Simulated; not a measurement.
# OsBi2, a composed functional: a self-consistent calculation at fixed positions

Program: an electronic-structure code (development build), plane waves with its own PAW datasets. The cell is a known structure type with other elements put in, at an estimated volume. It was generated, and needn't be a real material.

## Input

Lengths are in Å, energies in eV and positions fractional. Keys for the starting density, mixing and convergence are left out.

```yaml
crystal:
  lattice:
    - [0.0, 3.359541, 0.0]
    - [3.359541, 0.0, 0.0]
    - [1.679771, 1.679771, -6.486752]
  atoms:
    - { symbol: Os, position: [0.0, 0.0, 0.0] }
    - { symbol: Bi, position: [0.363, 0.363, 0.274] }
    - { symbol: Bi, position: [0.637, 0.637, 0.726] }
kpoints:
  mp_grid: { grid: [4, 4, 2], shift: [0, 0, 0] }
magnetization:
  spin_polarized: false
scf:
  occupations: { method: fermi_dirac }
hamiltonian:
  pseudopotentials: { kind: paw }
  xc: { exchange: pbesol, correlation: pbesol, exx: { coeff: 0.204 } }
basis:
  ecutwfc: 420
```

## Result

The hybrid ran on the mesh above. Its free energy and density were then corrected to a 6×6×3 mesh, by adding the change that a PBEsol run showed between the two meshes.

- Free energy: -35833.6508 eV per cell, -11944.5503 eV per atom (its zero depends on the PAW datasets)
- Valence electrons: 46
- k-points at the start of the run: 14
- Spin: not polarised

Electrons near each atom are the smooth valence density's integral over a sphere (radii in Å: Os 1.40, Bi 1.40). The spheres may overlap, only waves up to 11 Å⁻¹ are summed, and the values aren't ionic charges.

| Atom | Electrons |
|---|---|
| Os 1 | 14.63 |
| Bi 2 | 12.83 |
| Bi 3 | 12.83 |

Long-wave Fourier components of the smooth valence density, as its integral over the cell times exp(-iG·r), in electrons:

| h k l | d, Å | Re | Im |
|---|---|---|---|
| 0 0 1 | 6.487 | 10.2 | 0.00 |
| 0 1 0 | 3.252 | -1.27 | 0.00 |
| 0 1 1 | 3.252 | -1.27 | 0.00 |
| 1 0 0 | 3.252 | -1.27 | 0.00 |
| 1 0 1 | 3.252 | -1.27 | 0.00 |
| 0 0 2 | 3.243 | -6.57 | 0.00 |
| 0 1 2 | 2.653 | 19.4 | 0.00 |
| 0 1 -1 | 2.653 | 19.4 | 0.00 |
| 1 0 2 | 2.653 | 19.4 | 0.00 |
| 1 0 -1 | 2.653 | 19.4 | 0.00 |
| 1 1 1 | 2.376 | 18.6 | 0.00 |
| 1 -1 0 | 2.376 | 18.6 | 0.00 |
| 1 1 2 | 2.231 | 4.47 | 0.00 |
| 1 1 0 | 2.231 | 4.47 | 0.00 |

This state isn't known to be the ground state.
